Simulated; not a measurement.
# Li4Zn2Ga2Se8, PBEsol: a self-consistent calculation at fixed positions

Program: an electronic-structure code (development build), plane waves with its own PAW datasets. The cell is a known structure type with other elements put in, then strained and with its atoms displaced. It was generated, and needn't be a real material.

## Input

Lengths are in Å, energies in eV and positions fractional. Keys for the starting density, mixing and convergence are left out.

```yaml
crystal:
  lattice:
    - [6.579953, 0.000363, -0.031919]
    - [0.000381, 6.966254, 0.001779]
    - [-0.04689, 0.002105, 8.210663]
  atoms:
    - { symbol: Li, position: [0.370669, 0.154053, 0.368428] }
    - { symbol: Li, position: [0.890175, 0.862224, 0.840651] }
    - { symbol: Li, position: [0.377489, 0.675822, 0.088541] }
    - { symbol: Li, position: [0.879041, 0.359068, 0.575947] }
    - { symbol: Zn, position: [0.363561, 0.64511, 0.612506] }
    - { symbol: Zn, position: [0.89453, 0.336261, 0.087372] }
    - { symbol: Ga, position: [0.848843, 0.836913, 0.372168] }
    - { symbol: Ga, position: [0.366674, 0.151533, 0.863832] }
    - { symbol: Se, position: [0.487663, 0.825418, 0.355866] }
    - { symbol: Se, position: [0.992012, 0.170811, 0.87102] }
    - { symbol: Se, position: [0.488523, 0.334818, 0.61338] }
    - { symbol: Se, position: [0.990522, 0.639075, 0.132054] }
    - { symbol: Se, position: [0.46034, 0.814978, 0.852427] }
    - { symbol: Se, position: [8.5e-05, 0.141397, 0.345281] }
    - { symbol: Se, position: [0.969593, 0.655816, 0.592211] }
    - { symbol: Se, position: [0.496352, 0.320799, 0.09447] }
kpoints:
  mp_grid: { grid: [3, 3, 3], shift: [0.5, 0.0, 0.0] }
magnetization:
  spin_polarized: false
scf:
  occupations: { method: methfessel_paxton, width: 0.2313 }
  lower_state_search: "off"
hamiltonian:
  pseudopotentials: { kind: paw }
  xc: pbesol
basis:
  ecutwfc: 420
```

## Result

- Free energy: -58264.0021 eV per cell, -3641.5001 eV per atom (its zero depends on the PAW datasets)
- Energy extrapolated to zero smearing: -58263.9967 eV per cell
- Valence electrons: 190
- k-points at the start of the run: 14
- Spin: not polarised

Electrons near each atom are the smooth valence density's integral over a sphere (radii in Å: Li 1.40, Zn 1.40, Ga 1.40, Se 1.40). The spheres may overlap, only waves up to 11 Å⁻¹ are summed, and the values aren't ionic charges.

| Atom | Electrons |
|---|---|
| Li 1 | 2.89 |
| Li 2 | 2.79 |
| Li 3 | 3.00 |
| Li 4 | 3.02 |
| Zn 5 | 11.33 |
| Zn 6 | 11.56 |
| Ga 7 | 12.19 |
| Ga 8 | 12.06 |
| Se 9 | 15.01 |
| Se 10 | 15.16 |
| Se 11 | 15.04 |
| Se 12 | 15.04 |
| Se 13 | 15.08 |
| Se 14 | 15.03 |
| Se 15 | 15.11 |
| Se 16 | 14.96 |

Long-wave Fourier components of the smooth valence density, as its integral over the cell times exp(-iG·r), in electrons:

| h k l | d, Å | Re | Im |
|---|---|---|---|
| 0 0 1 | 8.210 | 0.37 | -0.83 |
| 0 1 0 | 6.966 | -1.65 | -0.31 |
| 1 0 0 | 6.580 | 0.87 | -2.73 |
| 0 1 1 | 5.313 | 5.32 | -29.3 |
| 0 1 -1 | 5.311 | -3.88 | -24.4 |
| 1 0 -1 | 5.161 | -17.0 | 16.6 |
| 1 0 1 | 5.108 | 18.9 | -23.0 |
| 1 1 0 | 4.784 | -2.73 | -3.83 |
| 1 -1 0 | 4.783 | 1.02 | 0.34 |
| 1 -1 -1 | 4.147 | -14.9 | -3.79 |
| 1 1 -1 | 4.146 | -5.41 | -18.2 |
| 1 1 1 | 4.120 | -1.72 | -9.75 |
| 1 -1 1 | 4.119 | -10.5 | -5.09 |
| 0 0 2 | 4.105 | 3.97 | 3.29 |

This state isn't known to be the ground state.
